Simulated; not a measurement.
# W2Se4, HSE06: a self-consistent calculation at fixed positions

Program: an electronic-structure code (development build), plane waves with its own PAW datasets. The cell matches entry 9012193 of the Crystallography Open Database, at 1.016 times its volume per atom.

## Input

Lengths are in Å, energies in eV and positions fractional. Keys for the starting density, mixing and convergence are left out.

```yaml
crystal:
  lattice:
    - [3.299098, 0.0, 0.0]
    - [-1.649549, 2.857108, 0.0]
    - [0.0, 0.0, 13.027518]
  atoms:
    - { symbol: W, position: [0.33333, 0.66667, 0.25] }
    - { symbol: W, position: [0.66666, 0.33333, 0.75] }
    - { symbol: Se, position: [0.33333, 0.66667, 0.6211] }
    - { symbol: Se, position: [0.66666, 0.33333, 0.1211] }
    - { symbol: Se, position: [0.33333, 0.66667, 0.8789] }
    - { symbol: Se, position: [0.66667, 0.33334, 0.3789] }
kpoints:
  mp_grid: { grid: [4, 4, 1], shift: [0, 0, 0] }
magnetization:
  spin_polarized: false
scf:
  occupations: { method: fermi_dirac, width: 0.0101 }
hamiltonian:
  pseudopotentials: { kind: paw }
  xc: hse06
basis:
  ecutwfc: 420
```

## Result

The hybrid ran on the mesh above. Its free energy and density were then corrected to a 6×6×2 mesh, by adding the change that a PBE run showed between the two meshes.

- Free energy: -42657.1628 eV per cell, -7109.5271 eV per atom (its zero depends on the PAW datasets)
- Valence electrons: 92
- k-points at the start of the run: 4
- Spin: not polarised

Electrons near each atom are the smooth valence density's integral over a sphere (radii in Å: W 1.40, Se 1.40). The spheres may overlap, only waves up to 11 Å⁻¹ are summed, and the values aren't ionic charges.

| Atom | Electrons |
|---|---|
| W 1 | 12.55 |
| W 2 | 12.55 |
| Se 3 | 15.25 |
| Se 4 | 15.25 |
| Se 5 | 15.25 |
| Se 6 | 15.25 |

Long-wave Fourier components of the smooth valence density, as its integral over the cell times exp(-iG·r), in electrons:

| h k l | d, Å | Re | Im |
|---|---|---|---|
| 0 0 2 | 6.514 | -21.1 | 0.00 |
| 0 0 4 | 3.257 | -29.6 | 0.00 |
| 0 1 0 | 2.857 | -28.0 | 0.00 |
| 1 0 0 | 2.857 | -28.0 | 0.00 |
| 1 -1 0 | 2.857 | -28.0 | 0.00 |
| 0 1 1 | 2.791 | -13.2 | 0.00 |
| 0 1 -1 | 2.791 | 13.2 | 0.00 |
| 1 0 1 | 2.791 | 13.2 | 0.00 |
| 1 0 -1 | 2.791 | -13.2 | 0.00 |
| 1 -1 1 | 2.791 | -13.2 | 0.00 |
| 1 -1 -1 | 2.791 | 13.2 | 0.00 |
| 0 1 2 | 2.616 | 5.06 | 0.00 |
| 0 1 -2 | 2.616 | 5.06 | 0.00 |
| 1 0 2 | 2.616 | 5.06 | 0.00 |

This state isn't known to be the ground state.
